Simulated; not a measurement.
# FeCo, PBE: a self-consistent calculation at fixed positions

Program: an electronic-structure code (development build), plane waves with its own PAW datasets. The cell is a known structure type with other elements put in, at an estimated volume. It was generated, and needn't be a real material.

## Input

Lengths are in Å, energies in eV and positions fractional. Keys for the starting density, mixing and convergence are left out.

```yaml
crystal:
  lattice:
    - [2.81831971, 0.0, 0.0]
    - [0.0, 2.81831971, 0.0]
    - [0.0, 0.0, 2.81831971]
  atoms:
    - { symbol: Fe, position: [0.0, 0.0, 0.0], spin: 2.62, spin_axis: [0.0, 0.0, 1.0] }
    - { symbol: Co, position: [0.5, 0.5, 0.5], spin: 1.97, spin_axis: [0.37512, 0.0, -0.92698] }
kpoints:
  mp_grid: { grid: [6, 6, 6], shift: [0.5, 0.5, 0.5] }
magnetization:
  noncollinear: true
  spin_orbit: false
scf:
  occupations: { method: gaussian, width: 0.1301 }
hamiltonian:
  pseudopotentials: { kind: paw }
  xc: pbe
basis:
  ecutwfc: 420
```

## Result

The moments were held by a constraint that the input above leaves out: spin_locking {"lock_directions": true}.

- Free energy: -9606.0321 eV per cell, -4803.0160 eV per atom (its zero depends on the PAW datasets)
- Energy extrapolated to zero smearing: -9606.0129 eV per cell
- Valence electrons: 33
- k-points at the start of the run: 10
- Spin: spinor wavefunctions
- Total spin moment of the cell: about (0.0, 0.0, 2.4) μB

Electrons near each atom are the smooth valence density's integral over a sphere (radii in Å: Fe 1.40, Co 1.39). The spheres may overlap, only waves up to 11 Å⁻¹ are summed, and the values aren't ionic charges. The spin moments are the program's own, under a smooth weight round each atom that overlaps its neighbours', so an atom can show some of a neighbour's spin and they needn't add up to the total.

| Atom | Electrons | Spin moment (x, y, z), μB |
|---|---|---|
| Fe 1 | 15.96 | 0.00, 0.00, 2.30 |
| Co 2 | 16.99 | 0.00, 0.00, 0.07 |

Long-wave Fourier components of the smooth valence density, as its integral over the cell times exp(-iG·r), in electrons:

| h k l | d, Å | Re | Im |
|---|---|---|---|
| 0 0 1 | 2.818 | -1.20 | 0.00 |
| 0 1 0 | 2.818 | -1.20 | 0.00 |
| 1 0 0 | 2.818 | -1.20 | 0.00 |
| 0 1 1 | 1.993 | 17.8 | 0.00 |
| 0 1 -1 | 1.993 | 17.8 | 0.00 |
| 1 0 1 | 1.993 | 17.8 | 0.00 |
| 1 0 -1 | 1.993 | 17.8 | 0.00 |
| 1 1 0 | 1.993 | 17.8 | 0.00 |
| 1 -1 0 | 1.993 | 17.8 | 0.00 |
| 1 1 1 | 1.627 | -1.11 | 0.00 |
| 1 1 -1 | 1.627 | -1.11 | 0.00 |
| 1 -1 1 | 1.627 | -1.11 | 0.00 |
| 1 -1 -1 | 1.627 | -1.11 | 0.00 |
| 0 0 2 | 1.409 | 11.9 | 0.00 |
